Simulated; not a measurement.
# Hf4O8Mg2, r2SCAN: a self-consistent calculation at fixed positions

Program: an electronic-structure code (development build), plane waves with its own PAW datasets. The cell is a known structure type with other elements put in, at an estimated volume. It was generated, and needn't be a real material.

## Input

Lengths are in Å, energies in eV and positions fractional. Keys for the starting density, mixing and convergence are left out.

```yaml
crystal:
  lattice:
    - [0.0, 4.550435, 4.550435]
    - [4.550435, 0.0, 4.550435]
    - [4.550435, 4.550435, 0.0]
  atoms:
    - { symbol: Hf, position: [0.625, 0.625, 0.625] }
    - { symbol: Hf, position: [0.125, 0.625, 0.625] }
    - { symbol: Hf, position: [0.625, 0.625, 0.125] }
    - { symbol: Hf, position: [0.625, 0.125, 0.625] }
    - { symbol: O, position: [0.38, 0.38, 0.38] }
    - { symbol: O, position: [0.39, 0.87, 0.87] }
    - { symbol: O, position: [0.38, 0.38, 0.86] }
    - { symbol: O, position: [0.87, 0.39, 0.87] }
    - { symbol: O, position: [0.86, 0.38, 0.38] }
    - { symbol: O, position: [0.87, 0.87, 0.87] }
    - { symbol: O, position: [0.38, 0.86, 0.38] }
    - { symbol: O, position: [0.87, 0.87, 0.39] }
    - { symbol: Mg, position: [0.0, 0.0, 0.0] }
    - { symbol: Mg, position: [0.25, 0.25, 0.25] }
kpoints:
  mp_grid: { grid: [4, 4, 4], shift: [0.0, 0.0, 0.0] }
magnetization:
  spin_polarized: false
scf:
  occupations: { method: fermi_dirac }
  lower_state_search: "off"
hamiltonian:
  pseudopotentials: { kind: paw }
  xc: r2scan
basis:
  ecutwfc: 500
```

## Result

- Free energy: -71354.1290 eV per cell, -5096.7235 eV per atom (its zero depends on the PAW datasets)
- Energy extrapolated to zero smearing: -71354.0421 eV per cell
- Valence electrons: 172
- k-points at the start of the run: 8
- Spin: not polarised

Electrons near each atom are the smooth valence density's integral over a sphere (radii in Å: Hf 1.40, O 0.95, Mg 1.40). The spheres may overlap, only waves up to 11 Å⁻¹ are summed, and the values aren't ionic charges.

| Atom | Electrons |
|---|---|
| Hf 1 | 24.12 |
| Hf 2 | 24.12 |
| Hf 3 | 24.12 |
| Hf 4 | 24.12 |
| O 5 | 5.75 |
| O 6 | 5.75 |
| O 7 | 5.75 |
| O 8 | 5.75 |
| O 9 | 5.75 |
| O 10 | 5.75 |
| O 11 | 5.75 |
| O 12 | 5.75 |
| Mg 13 | 9.36 |
| Mg 14 | 9.36 |

Long-wave Fourier components of the smooth valence density, as its integral over the cell times exp(-iG·r), in electrons:

| h k l | d, Å | Re | Im |
|---|---|---|---|
| 0 0 1 | 5.254 | -24.4 | 24.4 |
| 0 1 0 | 5.254 | -24.4 | 24.4 |
| 1 0 0 | 5.254 | -24.4 | 24.4 |
| 1 1 1 | 5.254 | -24.4 | -24.4 |
| 0 1 -1 | 3.218 | 14.8 | 0.00 |
| 1 0 -1 | 3.218 | 14.8 | 0.00 |
| 1 1 2 | 3.218 | 14.8 | 0.00 |
| 1 2 1 | 3.218 | 14.8 | 0.00 |
| 1 -1 0 | 3.218 | 14.8 | 0.00 |
| 2 1 1 | 3.218 | 14.8 | 0.00 |
| 0 1 2 | 2.744 | 29.6 | 29.6 |
| 0 2 1 | 2.744 | 29.6 | 29.6 |
| 1 0 2 | 2.744 | 29.6 | 29.6 |
| 1 1 -1 | 2.744 | 29.6 | -29.6 |

This state isn't known to be the ground state.
